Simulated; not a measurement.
# La4Mg2Pb2, a composed functional: a self-consistent calculation at fixed positions

Program: an electronic-structure code (development build), plane waves with its own PAW datasets. The cell is a known structure type with other elements put in, at an estimated volume. It was generated, and needn't be a real material.

## Input

Lengths are in Å, energies in eV and positions fractional. Keys for the starting density, mixing and convergence are left out.

```yaml
crystal:
  lattice:
    - [5.542731, 0.0, 0.0]
    - [-2.771365, 4.800146, 0.0]
    - [0.0, 0.0, 11.032312]
  atoms:
    - { symbol: La, position: [0.3333, 0.6667, 0.5808] }
    - { symbol: La, position: [0.6666, 0.3333, 0.0808] }
    - { symbol: La, position: [0.3333, 0.6667, 0.9192] }
    - { symbol: La, position: [0.6667, 0.3334, 0.4192] }
    - { symbol: Mg, position: [0.0, 0.0, 0.25] }
    - { symbol: Mg, position: [0.0, 0.0, 0.75] }
    - { symbol: Pb, position: [0.3333, 0.6667, 0.25] }
    - { symbol: Pb, position: [0.6666, 0.3333, 0.75] }
kpoints:
  mp_grid: { grid: [4, 4, 2], shift: [0.0, 0.0, 0.0] }
magnetization:
  spin_polarized: false
scf:
  occupations: { method: methfessel_paxton, width: 0.0604 }
  lower_state_search: "off"
hamiltonian:
  pseudopotentials: { kind: paw }
  xc: { exchange: { rpbe: 0.87, b88: 0.13 }, correlation: pbe }
basis:
  ecutwfc: 420
```

## Result

- Free energy: -52751.2289 eV per cell, -6593.9036 eV per atom (its zero depends on the PAW datasets)
- Energy extrapolated to zero smearing: -52751.2265 eV per cell
- Valence electrons: 92
- k-points at the start of the run: 20
- Spin: not polarised

Electrons near each atom are the smooth valence density's integral over a sphere (radii in Å: La 1.40, Mg 1.40, Pb 1.40). The spheres may overlap, only waves up to 11 Å⁻¹ are summed, and the values aren't ionic charges.

| Atom | Electrons |
|---|---|
| La 1 | 8.20 |
| La 2 | 8.20 |
| La 3 | 8.20 |
| La 4 | 8.20 |
| Mg 5 | 8.75 |
| Mg 6 | 8.75 |
| Pb 7 | 12.06 |
| Pb 8 | 12.06 |

Long-wave Fourier components of the smooth valence density, as its integral over the cell times exp(-iG·r), in electrons:

| h k l | d, Å | Re | Im |
|---|---|---|---|
| 0 0 2 | 5.516 | -24.0 | 0.00 |
| 1 0 0 | 4.800 | -7.84 | -0.01 |
| 0 1 0 | 4.800 | -7.83 | 0.00 |
| 1 -1 0 | 4.800 | -7.84 | -0.01 |
| 1 0 1 | 4.402 | -6.77 | -0.01 |
| 1 0 -1 | 4.402 | 6.76 | 0.00 |
| 0 1 1 | 4.402 | 6.78 | 0.00 |
| 0 1 -1 | 4.402 | -6.77 | 0.00 |
| 1 -1 1 | 4.402 | 6.77 | 0.00 |
| 1 -1 -1 | 4.402 | -6.77 | 0.00 |
| 1 0 2 | 3.621 | -11.6 | 0.00 |
| 1 0 -2 | 3.621 | -11.6 | 0.00 |
| 0 1 2 | 3.621 | -11.6 | 0.00 |
| 0 1 -2 | 3.621 | -11.6 | 0.00 |

This state isn't known to be the ground state.
